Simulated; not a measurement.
# HoS2Rb, PBE: a self-consistent calculation at fixed positions

Program: an electronic-structure code (development build), plane waves with its own PAW datasets. The cell is strained, with displaced atoms. It was generated, and needn't be a real material.

## Input

Lengths are in Å, energies in eV and positions fractional. Keys for the starting density, mixing and convergence are left out.

```yaml
crystal:
  lattice:
    - [2.060072, 3.532069, 9.8e-05]
    - [-2.031071, 3.515325, 0.005148]
    - [-0.019194, -2.343418, 7.696312]
  atoms:
    - { symbol: Ho, position: [0.495758, 0.532133, 0.528615] }
    - { symbol: S, position: [0.260433, 0.280576, 0.720559] }
    - { symbol: S, position: [0.831609, 0.744889, 0.310418] }
    - { symbol: Rb, position: [0.005213, 0.977456, 0.017728] }
kpoints:
  mp_grid: { grid: [5, 5, 3], shift: [0.0, 0.0, 0.5] }
magnetization:
  spin_polarized: false
scf:
  occupations: { method: fermi_dirac }
  lower_state_search: "off"
hamiltonian:
  pseudopotentials: { kind: paw }
  xc: pbe
basis:
  ecutwfc: 420
```

## Result

- Free energy: -16394.8605 eV per cell, -4098.7151 eV per atom (its zero depends on the PAW datasets)
- Energy extrapolated to zero smearing: -16394.5077 eV per cell
- Valence electrons: 42
- k-points at the start of the run: 38
- Spin: not polarised

Electrons near each atom are the smooth valence density's integral over a sphere (radii in Å: Ho 1.40, S 1.32, Rb 1.40). The spheres may overlap, only waves up to 11 Å⁻¹ are summed, and the values aren't ionic charges.

| Atom | Electrons |
|---|---|
| Ho 1 | 18.84 |
| S 2 | 5.36 |
| S 3 | 5.29 |
| Rb 4 | 7.49 |

Long-wave Fourier components of the smooth valence density, as its integral over the cell times exp(-iG·r), in electrons:

| h k l | d, Å | Re | Im |
|---|---|---|---|
| 0 0 1 | 7.698 | -14.2 | 2.85 |
| 0 0 2 | 3.849 | 13.6 | -5.44 |
| 1 0 0 | 3.509 | -8.38 | -1.03 |
| 0 1 0 | 3.487 | -10.3 | 3.72 |
| 1 1 -1 | 3.482 | -8.81 | 0.70 |
| 1 0 -1 | 3.395 | 12.7 | 4.64 |
| 1 1 0 | 3.372 | 13.1 | 0.32 |
| 0 1 -1 | 3.369 | 13.2 | 0.77 |
| 1 0 1 | 3.023 | 22.0 | -4.47 |
| 0 1 1 | 3.013 | 22.1 | -5.87 |
| 1 1 -2 | 3.006 | 22.0 | 2.98 |
| 1 0 -2 | 2.817 | -6.65 | -4.33 |
| 1 1 1 | 2.804 | -6.70 | 3.64 |
| 0 1 -2 | 2.799 | -6.27 | -0.33 |

This state isn't known to be the ground state.
